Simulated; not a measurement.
# CoF3K, PBE +U: a self-consistent calculation at fixed positions

Program: an electronic-structure code (development build), plane waves with its own PAW datasets. The cell is a known structure type with other elements put in, at an estimated volume. It was generated, and needn't be a real material.

## Input

Lengths are in Å, energies in eV and positions fractional. Keys for the starting density, mixing and convergence are left out.

```yaml
crystal:
  lattice:
    - [4.0994072, 0.0, 0.0]
    - [0.0, 4.0994072, 0.0]
    - [0.0, 0.0, 4.0994072]
  atoms:
    - { symbol: Co, position: [0.0, 0.0, 0.0], spin: 3.0 }
    - { symbol: F, position: [0.5, 0.0, 0.0] }
    - { symbol: F, position: [0.0, 0.5, 0.0] }
    - { symbol: F, position: [0.0, 0.0, 0.5] }
    - { symbol: K, position: [0.5, 0.5, 0.5] }
kpoints:
  mp_grid: { grid: [5, 5, 5], shift: [0.5, 0.5, 0.5] }
magnetization:
  spin_polarized: true
scf:
  occupations: { method: fermi_dirac, width: 0.0672 }
hamiltonian:
  pseudopotentials: { kind: paw }
  xc: pbe
  hubbard:
    sites: [{ species: Co, l: d, u_eff: 3.34 }]
    projectors: all-electron-ortho-atomic
basis:
  ecutwfc: 420
```

## Result

- Free energy: -9091.1754 eV per cell, -1818.2351 eV per atom (its zero depends on the PAW datasets)
- Energy extrapolated to zero smearing: -9091.1754 eV per cell
- Valence electrons: 47
- k-points at the start of the run: 63 (the crystal's symmetry wasn't imposed)
- Spin: collinear
- Total spin moment of the cell: about 3.0 μB

Electrons near each atom are the smooth valence density's integral over a sphere (radii in Å: Co 1.39, F 0.96, K 1.40). The spheres may overlap, only waves up to 11 Å⁻¹ are summed, and the values aren't ionic charges. The spin moments are the program's own, from other spheres that don't overlap.

| Atom | Electrons | Spin moment, μB |
|---|---|---|
| Co 1 | 16.37 | 2.63 |
| F 2 | 6.72 | 0.06 |
| F 3 | 6.72 | 0.06 |
| F 4 | 6.72 | 0.06 |
| K 5 | 7.81 | 0.00 |

Eigenvalues of the Hubbard occupation matrices (spin up; spin down):

- Co 1 3d: 1.00 1.00 1.00 1.00 1.00; 0.04 0.09 0.09 1.00 1.00

Long-wave Fourier components of the smooth valence density, as its integral over the cell times exp(-iG·r), in electrons:

| h k l | d, Å | Re | Im |
|---|---|---|---|
| 0 0 1 | 4.099 | 13.9 | 0.00 |
| 0 1 0 | 4.099 | 13.9 | 0.00 |
| 1 0 0 | 4.099 | 13.9 | 0.00 |
| 0 1 1 | 2.899 | 11.6 | 0.00 |
| 0 1 -1 | 2.899 | 11.7 | 0.00 |
| 1 0 1 | 2.899 | 11.7 | 0.00 |
| 1 0 -1 | 2.899 | 11.6 | 0.00 |
| 1 1 0 | 2.899 | 11.6 | 0.00 |
| 1 -1 0 | 2.899 | 11.7 | 0.00 |
| 1 1 1 | 2.367 | -7.10 | 0.00 |
| 1 1 -1 | 2.367 | -7.10 | 0.00 |
| 1 -1 1 | 2.367 | -7.06 | 0.00 |
| 1 -1 -1 | 2.367 | -7.10 | 0.00 |
| 0 0 2 | 2.050 | 25.2 | 0.00 |

This state isn't known to be the ground state.
